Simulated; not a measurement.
# NiCa2N2, a composed functional: a self-consistent calculation at fixed positions

Program: an electronic-structure code (development build), plane waves with its own PAW datasets. The cell is strained, with displaced atoms. It was generated, and needn't be a real material.

## Input

Lengths are in Å, energies in eV and positions fractional. Keys for the starting density, mixing and convergence are left out.

```yaml
crystal:
  lattice:
    - [0.047169, 3.681817, -0.062278]
    - [3.558448, 0.047169, 0.020465]
    - [1.767877, 1.970796, -6.097802]
  atoms:
    - { symbol: Ni, position: [0.967834, 0.96602, 0.006319], spin: 2.0 }
    - { symbol: Ca, position: [0.351445, 0.333364, 0.336116] }
    - { symbol: Ca, position: [0.652186, 0.665565, 0.703377] }
    - { symbol: "N", position: [0.149661, 0.146591, 0.735745] }
    - { symbol: "N", position: [0.828512, 0.835283, 0.287248] }
kpoints:
  mp_grid: { grid: [5, 5, 3], shift: [0, 0, 0] }
magnetization:
  spin_polarized: true
scf:
  occupations: { method: gaussian, width: 0.0729 }
hamiltonian:
  pseudopotentials: { kind: paw }
  xc:
    exchange: pbe
    correlation: pbe
    exx: { coeff: 0.108, omega: 0.194 }
basis:
  ecutwfc: 420
```

## Result

- Free energy: -10244.0475 eV per cell, -2048.8095 eV per atom (its zero depends on the PAW datasets)
- Energy extrapolated to zero smearing: -10244.0475 eV per cell
- Valence electrons: 48
- k-points at the start of the run: 38
- Spin: collinear
- Total spin moment of the cell: about 2.0 μB

Electrons near each atom are the smooth valence density's integral over a sphere (radii in Å: Ni 1.38, Ca 1.40, N 1.02). The spheres may overlap, only waves up to 11 Å⁻¹ are summed, and the values aren't ionic charges. The spin moments are the program's own, from other spheres that don't overlap.

| Atom | Electrons | Spin moment, μB |
|---|---|---|
| Ni 1 | 18.80 | 1.09 |
| Ca 2 | 8.57 | 0.03 |
| Ca 3 | 8.53 | 0.03 |
| N 4 | 4.99 | 0.22 |
| N 5 | 4.91 | 0.24 |

Long-wave Fourier components of the smooth valence density, as its integral over the cell times exp(-iG·r), in electrons:

| h k l | d, Å | Re | Im |
|---|---|---|---|
| 0 0 1 | 6.074 | 8.40 | 0.27 |
| 1 0 1 | 3.556 | 13.9 | 3.22 |
| 1 0 0 | 3.488 | 10.9 | 3.28 |
| 0 1 0 | 3.425 | 12.0 | 3.27 |
| 0 1 1 | 3.403 | 12.5 | 3.28 |
| 0 0 2 | 3.037 | -0.55 | 1.79 |
| 1 0 2 | 2.771 | 17.9 | -0.70 |
| 0 1 -1 | 2.689 | 16.8 | 3.76 |
| 1 0 -1 | 2.677 | 16.6 | 3.37 |
| 0 1 2 | 2.656 | 17.2 | -0.26 |
| 1 1 1 | 2.592 | 27.2 | 3.58 |
| 1 -1 0 | 2.524 | 27.6 | -0.21 |
| 1 1 2 | 2.397 | 8.00 | 4.85 |
| 1 1 0 | 2.371 | 4.82 | 4.48 |

This state isn't known to be the ground state.
